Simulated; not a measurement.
# PrSi2Os2, a composed functional: a self-consistent calculation at fixed positions

Program: an electronic-structure code (development build), plane waves with its own PAW datasets. The cell is a known structure type with other elements put in, at an estimated volume. It was generated, and needn't be a real material.

## Input

Lengths are in Å, energies in eV and positions fractional. Keys for the starting density, mixing and convergence are left out.

```yaml
crystal:
  lattice:
    - [0.0, 4.244754, 0.0]
    - [4.244754, 0.0, 0.0]
    - [2.122377, 2.122377, -4.951406]
  atoms:
    - { symbol: Pr, position: [0.0, 0.0, 0.0] }
    - { symbol: Si, position: [0.375, 0.375, 0.25] }
    - { symbol: Si, position: [0.625, 0.625, 0.75] }
    - { symbol: Os, position: [0.75, 0.25, 0.5] }
    - { symbol: Os, position: [0.25, 0.75, 0.5] }
kpoints:
  mp_grid: { grid: [5, 5, 4], shift: [0.5, 0.5, 0.0] }
magnetization:
  spin_polarized: false
scf:
  occupations: { method: fermi_dirac, width: 0.0397 }
  lower_state_search: standard
hamiltonian:
  pseudopotentials: { kind: paw }
  xc: { exchange: r2scan, correlation: pbesol }
basis:
  ecutwfc: 500
```

## Result

- Free energy: -31064.8767 eV per cell, -6212.9753 eV per atom (its zero depends on the PAW datasets)
- Energy extrapolated to zero smearing: -31064.8467 eV per cell
- Valence electrons: 53
- k-points at the start of the run: 33
- Spin: not polarised

Electrons near each atom are the smooth valence density's integral over a sphere (radii in Å: Pr 1.40, Si 1.40, Os 1.40). The spheres may overlap, only waves up to 11 Å⁻¹ are summed, and the values aren't ionic charges.

| Atom | Electrons |
|---|---|
| Pr 1 | 10.37 |
| Si 2 | 3.92 |
| Si 3 | 3.92 |
| Os 4 | 15.00 |
| Os 5 | 15.00 |

Long-wave Fourier components of the smooth valence density, as its integral over the cell times exp(-iG·r), in electrons:

| h k l | d, Å | Re | Im |
|---|---|---|---|
| 0 0 1 | 4.951 | -16.7 | 0.00 |
| 0 1 0 | 3.901 | 4.90 | 0.00 |
| 0 1 1 | 3.901 | 4.90 | 0.00 |
| 1 0 0 | 3.901 | 4.90 | 0.00 |
| 1 0 1 | 3.901 | 4.90 | 0.00 |
| 1 1 1 | 3.002 | -10.6 | 0.00 |
| 1 -1 0 | 3.002 | -10.6 | 0.00 |
| 0 1 2 | 2.606 | 5.36 | 0.00 |
| 0 1 -1 | 2.606 | 5.36 | 0.00 |
| 1 0 2 | 2.606 | 5.36 | 0.00 |
| 1 0 -1 | 2.606 | 5.36 | 0.00 |
| 1 1 0 | 2.567 | 19.4 | 0.00 |
| 1 -1 1 | 2.567 | 19.4 | 0.00 |
| 1 -1 -1 | 2.567 | 19.4 | 0.00 |

This state isn't known to be the ground state.
